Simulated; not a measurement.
# Se6Gd2Ba2Au2S, r2SCAN: a self-consistent calculation at fixed positions

Program: an electronic-structure code (development build), plane waves with its own PAW datasets. The cell is a crystal's, with a point defect. It was generated, and needn't be a real material.

## Input

Lengths are in Å, energies in eV and positions fractional. Keys for the starting density, mixing and convergence are left out.

```yaml
crystal:
  lattice:
    - [4.447399, -0.023958, -0.046053]
    - [2.263618, -7.435985, -0.026366]
    - [0.11652, -0.005072, -10.995536]
  atoms:
    - { symbol: Se, position: [0.310535, 0.296478, 0.956299] }
    - { symbol: Se, position: [0.571502, 0.72221, 0.441679] }
    - { symbol: Se, position: [0.646362, 0.736973, 0.044295] }
    - { symbol: Se, position: [0.37399, 0.257034, 0.541084] }
    - { symbol: Gd, position: [0.020994, 0.017794, 0.006526] }
    - { symbol: Gd, position: [0.001993, 0.02144, 0.496394] }
    - { symbol: Ba, position: [0.750991, 0.520381, 0.732494] }
    - { symbol: Ba, position: [0.299092, 0.52033, 0.24648] }
    - { symbol: Se, position: [0.095582, 0.852402, 0.729782] }
    - { symbol: Se, position: [0.923785, 0.173887, 0.26819] }
    - { symbol: Au, position: [0.463185, 0.092453, 0.727786] }
    - { symbol: Au, position: [0.484808, 0.949412, 0.251912] }
    - { symbol: S, position: [0.190043, 0.574502, 0.995774] }
kpoints:
  mp_grid: { grid: [4, 3, 2], shift: [0.0, 0.5, 0.5] }
magnetization:
  spin_polarized: false
scf:
  occupations: { method: gaussian, width: 0.2337 }
  lower_state_search: standard
hamiltonian:
  pseudopotentials: { kind: paw }
  xc: r2scan
basis:
  ecutwfc: 500
```

## Result

- Free energy: -90723.3928 eV per cell, -6978.7225 eV per atom (its zero depends on the PAW datasets)
- Energy extrapolated to zero smearing: -90723.2653 eV per cell
- Valence electrons: 196
- k-points at the start of the run: 12
- Spin: not polarised

Electrons near each atom are the smooth valence density's integral over a sphere (radii in Å: Se 1.40, Gd 1.40, Ba 1.40, Au 1.40, S 1.32). The spheres may overlap, only waves up to 11 Å⁻¹ are summed, and the values aren't ionic charges.

| Atom | Electrons |
|---|---|
| Se 1 | 15.27 |
| Se 2 | 15.05 |
| Se 3 | 15.08 |
| Se 4 | 15.22 |
| Gd 5 | 15.75 |
| Gd 6 | 15.78 |
| Ba 7 | 7.29 |
| Ba 8 | 7.38 |
| Se 9 | 15.07 |
| Se 10 | 15.13 |
| Au 11 | 17.83 |
| Au 12 | 17.80 |
| S 13 | 5.55 |

Long-wave Fourier components of the smooth valence density, as its integral over the cell times exp(-iG·r), in electrons:

| h k l | d, Å | Re | Im |
|---|---|---|---|
| 0 0 1 | 10.994 | -1.46 | -2.89 |
| 0 1 0 | 7.424 | 49.6 | -4.50 |
| 0 1 1 | 6.154 | -3.48 | 3.84 |
| 0 1 -1 | 6.150 | -16.3 | 5.96 |
| 0 0 2 | 5.497 | 8.10 | -4.17 |
| 0 1 2 | 4.419 | -11.0 | -5.53 |
| 0 1 -2 | 4.416 | -13.4 | 5.76 |
| 1 1 0 | 4.272 | -8.70 | -9.51 |
| 1 0 0 | 4.247 | -14.2 | -17.0 |
| 1 1 1 | 4.010 | -31.5 | 1.47 |
| 1 0 1 | 3.988 | 23.4 | 0.18 |
| 1 1 -1 | 3.955 | 16.4 | 7.99 |
| 1 0 -1 | 3.936 | -7.14 | -6.13 |
| 0 2 0 | 3.712 | -5.59 | -12.3 |

This state isn't known to be the ground state.
